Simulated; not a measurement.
# AlEr, a composed functional: a self-consistent calculation at fixed positions

Program: an electronic-structure code (development build), plane waves with its own PAW datasets. The cell is a known structure type with other elements put in, at an estimated volume. It was generated, and needn't be a real material.

## Input

Lengths are in Å, energies in eV and positions fractional. Keys for the starting density, mixing and convergence are left out.

```yaml
crystal:
  lattice:
    - [0.0, 2.403325, 2.403325]
    - [2.403325, 0.0, 2.403325]
    - [2.403325, 2.403325, 0.0]
  atoms:
    - { symbol: Al, position: [0.5, 0.5, 0.5] }
    - { symbol: Er, position: [0.0, 0.0, 0.0] }
kpoints:
  mp_grid: { grid: [4, 4, 4], shift: [0, 0, 0] }
magnetization:
  spin_polarized: false
scf:
  occupations: { method: fermi_dirac }
hamiltonian:
  pseudopotentials: { kind: paw }
  xc:
    exchange: pbe
    correlation: pbe
    exx: { coeff: 0.39, omega: 0.142 }
basis:
  ecutwfc: 420
```

## Result

The hybrid ran on the mesh above. Its free energy and density were then corrected to a 6×6×6 mesh, by adding the change that a PBE run showed between the two meshes.

- Free energy: -12615.5758 eV per cell, -6307.7879 eV per atom (its zero depends on the PAW datasets)
- Valence electrons: 25
- k-points at the start of the run: 8
- Spin: not polarised

Electrons near each atom are the smooth valence density's integral over a sphere (radii in Å: Al 1.40, Er 1.40). The spheres may overlap, only waves up to 11 Å⁻¹ are summed, and the values aren't ionic charges.

| Atom | Electrons |
|---|---|
| Al 1 | 3.07 |
| Er 2 | 21.05 |

Long-wave Fourier components of the smooth valence density, as its integral over the cell times exp(-iG·r), in electrons:

| h k l | d, Å | Re | Im |
|---|---|---|---|
| 0 0 1 | 2.775 | 13.5 | 0.00 |
| 0 1 0 | 2.775 | 13.5 | 0.00 |
| 1 0 0 | 2.775 | 13.5 | 0.00 |
| 1 1 1 | 2.775 | 13.5 | 0.00 |
| 0 1 1 | 2.403 | 12.3 | 0.00 |
| 1 0 1 | 2.403 | 12.3 | 0.00 |
| 1 1 0 | 2.403 | 12.3 | 0.00 |
| 0 1 -1 | 1.699 | 8.14 | 0.00 |
| 1 0 -1 | 1.699 | 8.14 | 0.00 |
| 1 1 2 | 1.699 | 8.14 | 0.00 |
| 1 -1 0 | 1.699 | 8.14 | 0.00 |
| 1 2 1 | 1.699 | 8.14 | 0.00 |
| 2 1 1 | 1.699 | 8.14 | 0.00 |
| 0 1 2 | 1.449 | 6.39 | 0.00 |

A later search on this cell and these settings reached a lower state, so the state above isn't the ground state.
